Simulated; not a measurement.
# Ba6La3Nb3O18, PBE: a self-consistent calculation at fixed positions

Program: an electronic-structure code (development build), plane waves with its own PAW datasets. The cell is a slab in vacuum. It was generated, and needn't be a real material.

## Input

Lengths are in Å, energies in eV and positions fractional. Keys for the starting density, mixing and convergence are left out.

```yaml
crystal:
  lattice:
    - [5.87169, 0.0, 0.0]
    - [-3.073773, 5.121679, 0.0]
    - [0.0, 0.0, 30.39694416]
  atoms:
    - { symbol: Ba, position: [0.282723, 0.710432, 0.27963337] }
    - { symbol: Ba, position: [0.614473, 0.405907, 0.44442858] }
    - { symbol: Ba, position: [0.933761, 0.10074, 0.60544902] }
    - { symbol: Ba, position: [0.948619, 0.052462, 0.35676891] }
    - { symbol: Ba, position: [0.295861, 0.739636, 0.52722548] }
    - { symbol: Ba, position: [0.549473, 0.405208, 0.67887001] }
    - { symbol: La, position: [0.277597, 0.737804, 0.40450648] }
    - { symbol: La, position: [0.583108, 0.422476, 0.56396492] }
    - { symbol: La, position: [0.962173, 0.117104, 0.72036663] }
    - { symbol: Nb, position: [0.599672, 0.34699, 0.32747888] }
    - { symbol: Nb, position: [0.947545, 0.070919, 0.48441325] }
    - { symbol: Nb, position: [0.265105, 0.776218, 0.64282984] }
    - { symbol: O, position: [0.346117, 0.337025, 0.29338945] }
    - { symbol: O, position: [0.688248, 0.009165, 0.44721937] }
    - { symbol: O, position: [0.964645, 0.704182, 0.60763206] }
    - { symbol: O, position: [0.92466, 0.437353, 0.36017371] }
    - { symbol: O, position: [0.271164, 0.1659, 0.51740921] }
    - { symbol: O, position: [0.599389, 0.86902, 0.67612537] }
    - { symbol: O, position: [0.788286, 0.669448, 0.29610202] }
    - { symbol: O, position: [0.117184, 0.374476, 0.44540082] }
    - { symbol: O, position: [0.435602, 0.059275, 0.60669893] }
    - { symbol: O, position: [0.786253, 0.24429, 0.28322589] }
    - { symbol: O, position: [0.096169, 0.939938, 0.44627216] }
    - { symbol: O, position: [0.430319, 0.614203, 0.59916504] }
    - { symbol: O, position: [0.428626, 0.063598, 0.36011426] }
    - { symbol: O, position: [0.78115, 0.79219, 0.5250002] }
    - { symbol: O, position: [0.058894, 0.445005, 0.67755205] }
    - { symbol: O, position: [0.461696, 0.538086, 0.36716711] }
    - { symbol: O, position: [0.807162, 0.250033, 0.52713006] }
    - { symbol: O, position: [0.116523, 0.885851, 0.68489431] }
kpoints:
  mp_grid: { grid: [4, 4, 1], shift: [0.5, 0.0, 0.0] }
magnetization:
  spin_polarized: false
scf:
  occupations: { method: gaussian, width: 0.0638 }
  lower_state_search: "off"
hamiltonian:
  pseudopotentials: { kind: paw }
  xc: pbe
efield:
  axis: 3
  dipole_correction: true
basis:
  ecutwfc: 420
```

## Result

- Free energy: -78347.5002 eV per cell, -2611.5833 eV per atom (its zero depends on the PAW datasets)
- Energy extrapolated to zero smearing: -78347.4841 eV per cell
- Valence electrons: 240
- k-points at the start of the run: 8
- Spin: not polarised

Electrons near each atom are the smooth valence density's integral over a sphere (radii in Å: Ba 1.40, La 1.40, Nb 1.40, O 0.95). The spheres may overlap, only waves up to 11 Å⁻¹ are summed, and the values aren't ionic charges.

| Atom | Electrons |
|---|---|
| Ba 1 | 7.34 |
| Ba 2 | 7.40 |
| Ba 3 | 7.45 |
| Ba 4 | 7.45 |
| Ba 5 | 7.43 |
| Ba 6 | 7.41 |
| La 7 | 8.61 |
| La 8 | 8.80 |
| La 9 | 8.42 |
| Nb 10 | 13.02 |
| Nb 11 | 12.92 |
| Nb 12 | 12.59 |
| O 13 | 5.75 |
| O 14 | 5.84 |
| O 15 | 5.76 |
| O 16 | 5.76 |
| O 17 | 5.79 |
| O 18 | 5.72 |
| O 19 | 5.61 |
| O 20 | 5.76 |
| O 21 | 5.83 |
| O 22 | 5.55 |
| O 23 | 5.80 |
| O 24 | 5.78 |
| O 25 | 5.93 |
| O 26 | 5.81 |
| O 27 | 5.75 |
| O 28 | 5.69 |
| O 29 | 5.69 |
| O 30 | 5.79 |

Long-wave Fourier components of the smooth valence density, as its integral over the cell times exp(-iG·r), in electrons:

| h k l | d, Å | Re | Im |
|---|---|---|---|
| 0 0 1 | 30.397 | -160 | -5.21 |
| 0 0 2 | 15.198 | 11.4 | -0.45 |
| 0 0 3 | 10.132 | 54.0 | 8.87 |
| 0 0 4 | 7.599 | -14.7 | -4.80 |
| 0 0 5 | 6.079 | -32.4 | -8.04 |
| 1 -1 0 | 5.153 | -0.90 | 0.81 |
| 0 1 0 | 5.122 | 4.10 | -7.14 |
| 1 -1 1 | 5.080 | -9.73 | 0.12 |
| 1 -1 -1 | 5.080 | 5.82 | -2.94 |
| 0 0 6 | 5.066 | 24.7 | 11.3 |
| 0 1 1 | 5.051 | -22.0 | 18.9 |
| 0 1 -1 | 5.051 | 7.03 | -11.4 |
| 1 0 0 | 5.035 | 0.64 | -1.47 |
| 1 0 1 | 4.967 | 6.94 | 11.7 |

This state isn't known to be the ground state.
